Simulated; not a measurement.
# Se8Cu2Ag2Er4, revPBE: a self-consistent calculation at fixed positions

Program: an electronic-structure code (development build), plane waves with its own PAW datasets. The cell is a known structure type with other elements put in, at an estimated volume. It was generated, and needn't be a real material.

## Input

Lengths are in Å, energies in eV and positions fractional. Keys for the starting density, mixing and convergence are left out.

```yaml
crystal:
  lattice:
    - [4.005289, 0.0, 0.0]
    - [2.002644, -6.779698, 0.0]
    - [0.0, 0.0, -13.955881]
  atoms:
    - { symbol: Se, position: [0.4366, 0.1268, 0.75] }
    - { symbol: Se, position: [0.5634, 0.8732, 0.25] }
    - { symbol: Cu, position: [0.8391, 0.3218, 0.75], spin: 1.0 }
    - { symbol: Cu, position: [0.1609, 0.6782, 0.25], spin: -1.0 }
    - { symbol: Ag, position: [0.1129, 0.7742, 0.75] }
    - { symbol: Ag, position: [0.8871, 0.2258, 0.25] }
    - { symbol: Se, position: [0.73383, 0.53234, 0.8893] }
    - { symbol: Se, position: [0.26617, 0.46766, 0.3893] }
    - { symbol: Se, position: [0.26617, 0.46766, 0.1107] }
    - { symbol: Se, position: [0.73383, 0.53234, 0.6107] }
    - { symbol: Se, position: [0.0, 0.0, 0.0] }
    - { symbol: Se, position: [0.0, 0.0, 0.5] }
    - { symbol: Er, position: [0.63439, 0.73122, 0.06445], spin: 3.0 }
    - { symbol: Er, position: [0.36561, 0.26878, 0.56445], spin: -3.0 }
    - { symbol: Er, position: [0.36561, 0.26878, 0.93555], spin: -3.0 }
    - { symbol: Er, position: [0.63439, 0.73122, 0.43555], spin: 3.0 }
kpoints:
  mp_grid: { grid: [5, 3, 2], shift: [0.0, 0.5, 0.5] }
magnetization:
  spin_polarized: true
scf:
  occupations: { method: fermi_dirac, width: 0.0451 }
hamiltonian:
  pseudopotentials: { kind: paw }
  xc: revpbe
basis:
  ecutwfc: 420
```

## Result

- Free energy: -120636.0884 eV per cell, -7539.7555 eV per atom (its zero depends on the PAW datasets)
- Energy extrapolated to zero smearing: -120636.0582 eV per cell
- Valence electrons: 292
- k-points at the start of the run: 8
- Spin: collinear

Electrons near each atom are the smooth valence density's integral over a sphere (radii in Å: Se 1.40, Cu 1.40, Ag 1.40, Er 1.40). The spheres may overlap, only waves up to 11 Å⁻¹ are summed, and the values aren't ionic charges. The spin moments are the program's own, from other spheres that don't overlap.

| Atom | Electrons | Spin moment, μB |
|---|---|---|
| Se 1 | 15.18 | -0.01 |
| Se 2 | 15.18 | 0.01 |
| Cu 3 | 18.69 | -0.02 |
| Cu 4 | 18.69 | 0.02 |
| Ag 5 | 17.76 | 0.00 |
| Ag 6 | 17.76 | 0.00 |
| Se 7 | 15.19 | -0.01 |
| Se 8 | 15.19 | 0.01 |
| Se 9 | 15.19 | 0.01 |
| Se 10 | 15.19 | -0.01 |
| Se 11 | 15.12 | 0.00 |
| Se 12 | 15.12 | 0.00 |
| Er 13 | 19.94 | 2.69 |
| Er 14 | 19.94 | -2.69 |
| Er 15 | 19.94 | -2.69 |
| Er 16 | 19.94 | 2.69 |

Long-wave Fourier components of the smooth valence density, as its integral over the cell times exp(-iG·r), in electrons:

| h k l | d, Å | Re | Im |
|---|---|---|---|
| 0 0 2 | 6.978 | -5.20 | 0.00 |
| 0 1 0 | 6.780 | -27.3 | 0.00 |
| 0 1 1 | 6.098 | 41.5 | 0.00 |
| 0 1 -1 | 6.098 | -41.5 | 0.00 |
| 0 1 2 | 4.862 | 2.70 | 0.00 |
| 0 1 -2 | 4.862 | 2.70 | 0.00 |
| 1 0 0 | 3.841 | -7.73 | 0.00 |
| 1 1 0 | 3.841 | -7.73 | 0.00 |
| 0 1 3 | 3.836 | 35.0 | 0.00 |
| 0 1 -3 | 3.836 | -35.0 | 0.00 |
| 1 0 1 | 3.704 | -10.7 | 0.00 |
| 1 0 -1 | 3.704 | 10.7 | 0.00 |
| 1 1 1 | 3.704 | 10.7 | 0.00 |
| 1 1 -1 | 3.704 | -10.7 | 0.00 |

This state isn't known to be the ground state. An open f shell has many self-consistent states, and a run often ends in a higher one.
